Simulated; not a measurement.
# O, PBE: a self-consistent calculation at fixed positions

Program: an electronic-structure code (development build), plane waves with its own PAW datasets. The system is an isolated atom, molecule or cluster in a periodic box.

## Input

Lengths are in Å, energies in eV and positions fractional. Keys for the starting density, mixing and convergence are left out.

```yaml
crystal:
  lattice:
    - [5.313417, 0.0, 0.0]
    - [0.0, 5.733161, 0.0]
    - [0.0, 0.0, 9.288443]
  atoms:
    - { symbol: O, position: [0.376807, 0.528491, 0.251787] }
kpoints:
  mp_grid: { grid: [1, 1, 1], shift: [0.0, 0.0, 0.0] }
magnetization:
  spin_polarized: false
scf:
  occupations: { method: fermi_dirac }
  lower_state_search: "off"
hamiltonian:
  pseudopotentials: { kind: paw }
  xc: pbe
basis:
  ecutwfc: 420
```

## Result

- Free energy: -560.3199 eV per cell, -560.3199 eV per atom (its zero depends on the PAW datasets)
- Energy extrapolated to zero smearing: -560.1289 eV per cell
- Valence electrons: 6
- k-points at the start of the run: 1
- Spin: not polarised

Electrons near each atom are the smooth valence density's integral over a sphere (radii in Å: O 0.95). The spheres may overlap, only waves up to 11 Å⁻¹ are summed, and the values aren't ionic charges.

| Atom | Electrons |
|---|---|
| O 1 | 5.00 |

Long-wave Fourier components of the smooth valence density, as its integral over the cell times exp(-iG·r), in electrons:

| h k l | d, Å | Re | Im |
|---|---|---|---|
| 0 0 1 | 9.288 | -0.06 | -5.76 |
| 0 1 0 | 5.733 | -5.31 | 0.96 |
| 1 0 0 | 5.313 | -3.80 | -3.71 |
| 0 1 1 | 4.879 | 0.98 | 5.10 |
| 0 1 -1 | 4.879 | -0.87 | -5.12 |
| 0 0 2 | 4.644 | -5.11 | 0.12 |
| 1 0 1 | 4.612 | -3.53 | 3.69 |
| 1 0 -1 | 4.612 | 3.61 | -3.61 |
| 1 1 0 | 3.897 | 3.98 | 2.69 |
| 1 -1 0 | 3.897 | 2.78 | 3.92 |
| 0 1 2 | 3.609 | 4.54 | -0.93 |
| 0 1 -2 | 3.609 | 4.58 | -0.72 |
| 1 1 1 | 3.594 | 2.55 | -3.86 |
| 1 1 -1 | 3.594 | -2.64 | 3.80 |

This state isn't known to be the ground state.
